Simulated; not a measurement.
# AuSb2Te4, HSE06: a self-consistent calculation at fixed positions

Program: an electronic-structure code (development build), plane waves with its own PAW datasets. The cell is a known structure type with other elements put in, at an estimated volume. It was generated, and needn't be a real material.

## Input

Lengths are in Å, energies in eV and positions fractional. Keys for the starting density, mixing and convergence are left out.

```yaml
crystal:
  lattice:
    - [0.0, 6.340992, 0.0]
    - [6.340992, 0.0, 0.0]
    - [3.170496, 3.170496, -6.14534]
  atoms:
    - { symbol: Au, position: [0.0, 0.0, 0.0] }
    - { symbol: Sb, position: [0.75, 0.25, 0.5] }
    - { symbol: Sb, position: [0.5, 0.5, 0.0] }
    - { symbol: Te, position: [0.395, 0.405, 0.73] }
    - { symbol: Te, position: [0.595, 0.125, 0.27] }
    - { symbol: Te, position: [0.875, 0.865, 0.73] }
    - { symbol: Te, position: [0.135, 0.605, 0.27] }
kpoints:
  mp_grid: { grid: [2, 2, 2], shift: [0, 0, 0] }
magnetization:
  spin_polarized: false
scf:
  occupations: { method: fermi_dirac }
hamiltonian:
  pseudopotentials: { kind: paw }
  xc: hse06
basis:
  ecutwfc: 420
```

## Result

The hybrid ran on the mesh above. Its free energy and density were then corrected to a 3×3×3 mesh, by adding the change that a PBE run showed between the two meshes.

- Free energy: -54064.4217 eV per cell, -7723.4888 eV per atom (its zero depends on the PAW datasets)
- Valence electrons: 113
- k-points at the start of the run: 4
- Spin: not polarised

Electrons near each atom are the smooth valence density's integral over a sphere (radii in Å: Au 1.40, Sb 1.40, Te 1.40). The spheres may overlap, only waves up to 11 Å⁻¹ are summed, and the values aren't ionic charges.

| Atom | Electrons |
|---|---|
| Au 1 | 17.72 |
| Sb 2 | 13.20 |
| Sb 3 | 13.22 |
| Te 4 | 14.17 |
| Te 5 | 14.17 |
| Te 6 | 14.17 |
| Te 7 | 14.17 |

Long-wave Fourier components of the smooth valence density, as its integral over the cell times exp(-iG·r), in electrons:

| h k l | d, Å | Re | Im |
|---|---|---|---|
| 0 0 1 | 6.145 | 9.86 | 0.00 |
| 0 1 0 | 5.635 | 0.66 | -11.1 |
| 0 1 1 | 5.635 | 0.66 | 11.1 |
| 1 0 0 | 5.635 | 0.66 | 11.1 |
| 1 0 1 | 5.635 | 0.66 | -11.1 |
| 1 1 1 | 4.484 | 15.5 | 0.00 |
| 1 -1 0 | 4.484 | 15.5 | 0.00 |
| 1 1 0 | 3.622 | 33.7 | 42.7 |
| 1 1 2 | 3.622 | 33.7 | -42.7 |
| 1 -1 1 | 3.622 | 33.7 | 42.7 |
| 1 -1 -1 | 3.622 | 33.7 | -42.7 |
| 0 1 2 | 3.441 | 6.64 | -10.4 |
| 0 1 -1 | 3.441 | 6.64 | 10.4 |
| 1 0 2 | 3.441 | 6.64 | 10.4 |

This state isn't known to be the ground state.
